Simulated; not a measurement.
# Si2Te2Co2, LDA: a self-consistent calculation at fixed positions

Program: an electronic-structure code (development build), plane waves with its own PAW datasets. The cell is a known structure type with other elements put in, then strained and with its atoms displaced. It was generated, and needn't be a real material.

## Input

Lengths are in Å, energies in eV and positions fractional. Keys for the starting density, mixing and convergence are left out.

```yaml
crystal:
  lattice:
    - [5.304243, 0.028794, -0.005866]
    - [0.027744, 5.115752, 0.006201]
    - [-0.009893, 0.010855, 8.978914]
  atoms:
    - { symbol: Si, position: [0.999766, 0.987189, 0.530692] }
    - { symbol: Si, position: [0.467239, 0.483606, 0.454123] }
    - { symbol: Te, position: [0.034746, 0.023338, 0.003658] }
    - { symbol: Te, position: [0.451129, 0.535112, 0.951041] }
    - { symbol: Co, position: [0.001161, 0.492757, 0.301662] }
    - { symbol: Co, position: [0.469428, 0.943893, 0.745555] }
kpoints:
  mp_grid: { grid: [4, 4, 2], shift: [0.0, 0.5, 0.0] }
magnetization:
  spin_polarized: false
scf:
  occupations: { method: fermi_dirac, width: 0.1284 }
  lower_state_search: "off"
hamiltonian:
  pseudopotentials: { kind: paw }
  xc: lda
basis:
  ecutwfc: 420
```

## Result

- Free energy: -24983.5567 eV per cell, -4163.9261 eV per atom (its zero depends on the PAW datasets)
- Energy extrapolated to zero smearing: -24983.1492 eV per cell
- Valence electrons: 74
- k-points at the start of the run: 16
- Spin: not polarised

Electrons near each atom are the smooth valence density's integral over a sphere (radii in Å: Si 1.40, Te 1.40, Co 1.39). The spheres may overlap, only waves up to 11 Å⁻¹ are summed, and the values aren't ionic charges.

| Atom | Electrons |
|---|---|
| Si 1 | 2.49 |
| Si 2 | 2.52 |
| Te 3 | 13.82 |
| Te 4 | 13.84 |
| Co 5 | 15.82 |
| Co 6 | 15.85 |

Long-wave Fourier components of the smooth valence density, as its integral over the cell times exp(-iG·r), in electrons:

| h k l | d, Å | Re | Im |
|---|---|---|---|
| 0 0 1 | 8.979 | 16.8 | 4.71 |
| 1 0 0 | 5.304 | 0.68 | -10.4 |
| 0 1 0 | 5.115 | -0.74 | 5.45 |
| 1 0 -1 | 4.571 | -7.19 | 25.4 |
| 1 0 1 | 4.562 | 0.03 | -36.7 |
| 0 0 2 | 4.489 | -0.35 | 14.9 |
| 0 1 1 | 4.449 | -1.64 | 25.4 |
| 0 1 -1 | 4.440 | 11.6 | -23.6 |
| 1 1 0 | 3.702 | -1.36 | -10.1 |
| 1 -1 0 | 3.662 | -3.93 | 7.69 |
| 1 0 -2 | 3.430 | 2.90 | -3.90 |
| 1 0 2 | 3.423 | 6.42 | -0.78 |
| 1 1 1 | 3.423 | 27.9 | 1.06 |
| 1 1 -1 | 3.422 | 15.4 | -7.02 |

This state isn't known to be the ground state.
